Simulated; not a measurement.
# Na3F3O3Mo, BLYP +U: a self-consistent calculation at fixed positions

Program: an electronic-structure code (development build), plane waves with its own PAW datasets. The cell is strained, with displaced atoms. It was generated, and needn't be a real material.

## Input

Lengths are in Å, energies in eV and positions fractional. Keys for the starting density, mixing and convergence are left out.

```yaml
crystal:
  lattice:
    - [0.00529, -3.119297, 4.661857]
    - [2.762369, -1.66752, -4.658221]
    - [5.957168, 0.004103, 0.009532]
  atoms:
    - { symbol: Na, position: [0.220188, 0.447635, 0.321894] }
    - { symbol: F, position: [0.820964, 0.964985, 0.682516] }
    - { symbol: F, position: [0.356415, 0.188332, 0.688161] }
    - { symbol: F, position: [0.13353, 0.491354, 0.687471] }
    - { symbol: O, position: [0.250719, 0.156869, 0.159802] }
    - { symbol: O, position: [0.696689, 0.952632, 0.150318] }
    - { symbol: O, position: [0.895906, 0.600321, 0.150266] }
    - { symbol: Mo, position: [0.000231, 0.999626, 0.003163] }
    - { symbol: Na, position: [0.737268, 0.471354, 0.792128] }
    - { symbol: Na, position: [0.502615, 0.016709, 0.472485] }
kpoints:
  mp_grid: { grid: [4, 5, 4], shift: [0.5, 0.5, 0.0] }
magnetization:
  spin_polarized: true
scf:
  occupations: { method: fermi_dirac }
hamiltonian:
  pseudopotentials: { kind: paw }
  xc: blyp
  hubbard:
    projectors: all-electron-ortho-atomic
    sites: [{ species: Mo, l: d, u_eff: 3.22 }]
    double_counting: amf
basis:
  ecutwfc: 420
```

## Result

- Free energy: -13587.4544 eV per cell, -1358.7454 eV per atom (its zero depends on the PAW datasets)
- Energy extrapolated to zero smearing: -13587.4544 eV per cell
- Valence electrons: 80
- k-points at the start of the run: 40
- Spin: collinear, with every site's spin moment under 0.01 μB

Electrons near each atom are the smooth valence density's integral over a sphere (radii in Å: Na 1.40, F 0.96, O 0.95, Mo 1.40). The spheres may overlap, only waves up to 11 Å⁻¹ are summed, and the values aren't ionic charges.

| Atom | Electrons |
|---|---|
| Na 1 | 8.41 |
| F 2 | 6.73 |
| F 3 | 6.74 |
| F 4 | 6.74 |
| O 5 | 5.73 |
| O 6 | 5.76 |
| O 7 | 5.79 |
| Mo 8 | 14.18 |
| Na 9 | 8.38 |
| Na 10 | 8.45 |

Eigenvalues of the Hubbard occupation matrices (spin up; spin down):

- Mo 8 4d: 0.37 0.39 0.40 0.42 0.42; 0.37 0.39 0.40 0.42 0.42

Long-wave Fourier components of the smooth valence density, as its integral over the cell times exp(-iG·r), in electrons:

| h k l | d, Å | Re | Im |
|---|---|---|---|
| 0 0 1 | 4.896 | 3.27 | 3.33 |
| 1 -1 0 | 4.662 | 8.83 | 0.94 |
| 0 1 1 | 4.644 | 8.51 | 0.29 |
| 1 0 0 | 4.508 | 8.80 | -0.80 |
| 1 -1 -1 | 4.080 | 8.88 | -7.61 |
| 1 0 1 | 4.079 | 8.40 | 8.27 |
| 0 1 0 | 3.980 | 8.33 | -8.89 |
| 0 1 2 | 2.974 | 20.8 | -5.80 |
| 1 -1 1 | 2.944 | 20.1 | -7.07 |
| 1 0 -1 | 2.866 | 20.1 | 7.18 |
| 1 -2 -1 | 2.832 | 15.2 | -2.74 |
| 2 -1 0 | 2.803 | 14.7 | 2.31 |
| 1 1 1 | 2.762 | 14.3 | -1.39 |
| 1 0 2 | 2.545 | -0.07 | -4.63 |

This state isn't known to be the ground state.
